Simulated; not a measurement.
# I4Cu2Zn, a composed functional: a self-consistent calculation at fixed positions

Program: an electronic-structure code (development build), plane waves with its own PAW datasets. The cell is a known structure type with other elements put in, then strained and with its atoms displaced. It was generated, and needn't be a real material.

## Input

Lengths are in Å, energies in eV and positions fractional. Keys for the starting density, mixing and convergence are left out.

```yaml
crystal:
  lattice:
    - [-0.003913, 5.945828, 0.007394]
    - [5.985861, -0.003913, -0.038736]
    - [3.029898, 2.963528, -5.97933]
  atoms:
    - { symbol: I, position: [0.427047, 0.393565, 0.751879] }
    - { symbol: I, position: [0.591189, 0.154613, 0.247653] }
    - { symbol: I, position: [0.825782, 0.897552, 0.716246] }
    - { symbol: I, position: [0.129826, 0.604467, 0.247666] }
    - { symbol: Cu, position: [0.774339, 0.310115, 0.457225] }
    - { symbol: Cu, position: [0.181967, 0.751164, 0.499604] }
    - { symbol: Zn, position: [0.985749, 0.000706, 0.005071] }
kpoints:
  mp_grid: { grid: [4, 4, 3], shift: [0.5, 0.0, 0.0] }
magnetization:
  spin_polarized: false
scf:
  occupations: { method: fermi_dirac }
  lower_state_search: "off"
hamiltonian:
  pseudopotentials: { kind: paw }
  xc: { exchange: { slater: 0.6, pbe: 0.4 }, correlation: pbe }
basis:
  ecutwfc: 420
```

## Result

- Free energy: -45913.8603 eV per cell, -6559.1229 eV per atom (its zero depends on the PAW datasets)
- Energy extrapolated to zero smearing: -45913.8599 eV per cell
- Valence electrons: 118
- k-points at the start of the run: 24
- Spin: not polarised

Electrons near each atom are the smooth valence density's integral over a sphere (radii in Å: I 1.40, Cu 1.40, Zn 1.40). The spheres may overlap, only waves up to 11 Å⁻¹ are summed, and the values aren't ionic charges.

| Atom | Electrons |
|---|---|
| I 1 | 15.06 |
| I 2 | 15.07 |
| I 3 | 15.12 |
| I 4 | 15.25 |
| Cu 5 | 18.89 |
| Cu 6 | 18.45 |
| Zn 7 | 10.95 |

Long-wave Fourier components of the smooth valence density, as its integral over the cell times exp(-iG·r), in electrons:

| h k l | d, Å | Re | Im |
|---|---|---|---|
| 0 0 1 | 5.963 | -26.3 | -5.33 |
| 0 1 1 | 5.378 | 7.06 | 0.72 |
| 1 0 0 | 5.327 | 11.7 | 5.97 |
| 0 1 0 | 5.322 | 1.15 | -2.17 |
| 1 0 1 | 5.316 | -4.96 | -7.74 |
| 1 -1 0 | 4.221 | -21.6 | -9.72 |
| 1 1 1 | 4.216 | -19.0 | 0.89 |
| 1 -1 -1 | 3.463 | 41.1 | -36.7 |
| 1 1 2 | 3.454 | 41.7 | -35.2 |
| 1 1 0 | 3.430 | 37.8 | 42.7 |
| 1 -1 1 | 3.428 | 29.1 | 55.4 |
| 0 1 2 | 3.332 | 17.0 | -1.01 |
| 1 0 -1 | 3.309 | 1.59 | 2.13 |
| 1 0 2 | 3.301 | 20.3 | -3.69 |

This state isn't known to be the ground state.
